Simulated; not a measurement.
# MnBa7F16, PBE +U: a self-consistent calculation at fixed positions

Program: an electronic-structure code (development build), plane waves with its own PAW datasets. The cell is a crystal's, with a point defect. It was generated, and needn't be a real material.

## Input

Lengths are in Å, energies in eV and positions fractional. Keys for the starting density, mixing and convergence are left out.

```yaml
crystal:
  lattice:
    - [0.0, 6.20507882, 6.20507882]
    - [6.20507882, 0.0, 6.20507882]
    - [6.20507882, 6.20507882, 0.0]
  atoms:
    - { symbol: Mn, position: [0.0, 0.0, 0.0], spin: 5.0 }
    - { symbol: Ba, position: [0.0, 0.0, 0.5] }
    - { symbol: Ba, position: [0.0, 0.5, 0.0] }
    - { symbol: Ba, position: [0.0, 0.5, 0.5] }
    - { symbol: Ba, position: [0.5, 0.0, 0.0] }
    - { symbol: Ba, position: [0.5, 0.0, 0.5] }
    - { symbol: Ba, position: [0.5, 0.5, 0.0] }
    - { symbol: Ba, position: [0.5, 0.5, 0.5] }
    - { symbol: F, position: [0.125992562, 0.125992562, 0.125992562] }
    - { symbol: F, position: [0.125992562, 0.125992562, 0.622022313] }
    - { symbol: F, position: [0.125992562, 0.622022313, 0.125992562] }
    - { symbol: F, position: [0.125, 0.625, 0.625] }
    - { symbol: F, position: [0.622022313, 0.125992562, 0.125992562] }
    - { symbol: F, position: [0.625, 0.125, 0.625] }
    - { symbol: F, position: [0.625, 0.625, 0.125] }
    - { symbol: F, position: [0.625, 0.625, 0.625] }
    - { symbol: F, position: [0.375, 0.375, 0.375] }
    - { symbol: F, position: [0.375, 0.375, 0.875] }
    - { symbol: F, position: [0.375, 0.875, 0.375] }
    - { symbol: F, position: [0.377977687, 0.874007438, 0.874007438] }
    - { symbol: F, position: [0.875, 0.375, 0.375] }
    - { symbol: F, position: [0.874007438, 0.377977687, 0.874007438] }
    - { symbol: F, position: [0.874007438, 0.874007438, 0.377977687] }
    - { symbol: F, position: [0.874007438, 0.874007438, 0.874007438] }
kpoints:
  mp_grid: { grid: [3, 3, 3], shift: [0.0, 0.0, 0.0] }
magnetization:
  spin_polarized: true
scf:
  occupations: { method: fermi_dirac, width: 0.026 }
hamiltonian:
  pseudopotentials: { kind: paw }
  xc: pbe
  hubbard:
    projectors: all-electron-ortho-atomic
    sites: [{ species: Mn, l: d, u_eff: 4.93 }]
basis:
  ecutwfc: 420
```

## Result

- Free energy: -58521.3150 eV per cell, -2438.3881 eV per atom (its zero depends on the PAW datasets)
- Energy extrapolated to zero smearing: -58521.3150 eV per cell
- Valence electrons: 197
- k-points at the start of the run: 4
- Spin: collinear
- Total spin moment of the cell: about 5.0 μB

Electrons near each atom are the smooth valence density's integral over a sphere (radii in Å: Mn 1.40, Ba 1.40, F 0.96). The spheres may overlap, only waves up to 11 Å⁻¹ are summed, and the values aren't ionic charges. The spin moments are the program's own, from other spheres that don't overlap.

| Atom | Electrons | Spin moment, μB |
|---|---|---|
| Mn 1 | 13.16 | 4.72 |
| Ba 2 | 7.36 | 0.00 |
| Ba 3 | 7.36 | 0.00 |
| Ba 4 | 7.36 | 0.00 |
| Ba 5 | 7.36 | 0.00 |
| Ba 6 | 7.36 | 0.00 |
| Ba 7 | 7.36 | 0.00 |
| Ba 8 | 7.36 | 0.00 |
| F 9 | 6.68 | 0.00 |
| F 10 | 6.68 | 0.00 |
| F 11 | 6.68 | 0.00 |
| F 12 | 6.70 | 0.00 |
| F 13 | 6.68 | 0.00 |
| F 14 | 6.70 | 0.00 |
| F 15 | 6.70 | 0.00 |
| F 16 | 6.70 | 0.00 |
| F 17 | 6.70 | 0.00 |
| F 18 | 6.70 | 0.00 |
| F 19 | 6.70 | 0.00 |
| F 20 | 6.68 | 0.00 |
| F 21 | 6.70 | 0.00 |
| F 22 | 6.68 | 0.00 |
| F 23 | 6.68 | 0.00 |
| F 24 | 6.68 | 0.00 |

Eigenvalues of the Hubbard occupation matrices (spin up; spin down):

- Mn 1 3d: 1.00 1.00 1.00 1.00 1.00; 0.01 0.01 0.02 0.02 0.02

Long-wave Fourier components of the smooth valence density, as its integral over the cell times exp(-iG·r), in electrons:

| h k l | d, Å | Re | Im |
|---|---|---|---|
| 0 0 1 | 7.165 | 5.21 | 0.00 |
| 0 1 0 | 7.165 | 5.21 | 0.00 |
| 1 0 0 | 7.165 | 5.21 | 0.00 |
| 1 1 1 | 7.165 | 5.21 | 0.00 |
| 0 1 1 | 6.205 | 5.08 | 0.00 |
| 1 0 1 | 6.205 | 5.08 | 0.00 |
| 1 1 0 | 6.205 | 5.08 | 0.00 |
| 1 -1 0 | 4.388 | 6.16 | 0.00 |
| 0 1 -1 | 4.388 | 6.16 | 0.00 |
| 1 0 -1 | 4.388 | 6.16 | 0.00 |
| 1 2 1 | 4.388 | 6.16 | 0.00 |
| 2 1 1 | 4.388 | 6.16 | 0.00 |
| 1 1 2 | 4.388 | 6.16 | 0.00 |
| 0 1 2 | 3.742 | 6.33 | 0.00 |

This state isn't known to be the ground state.
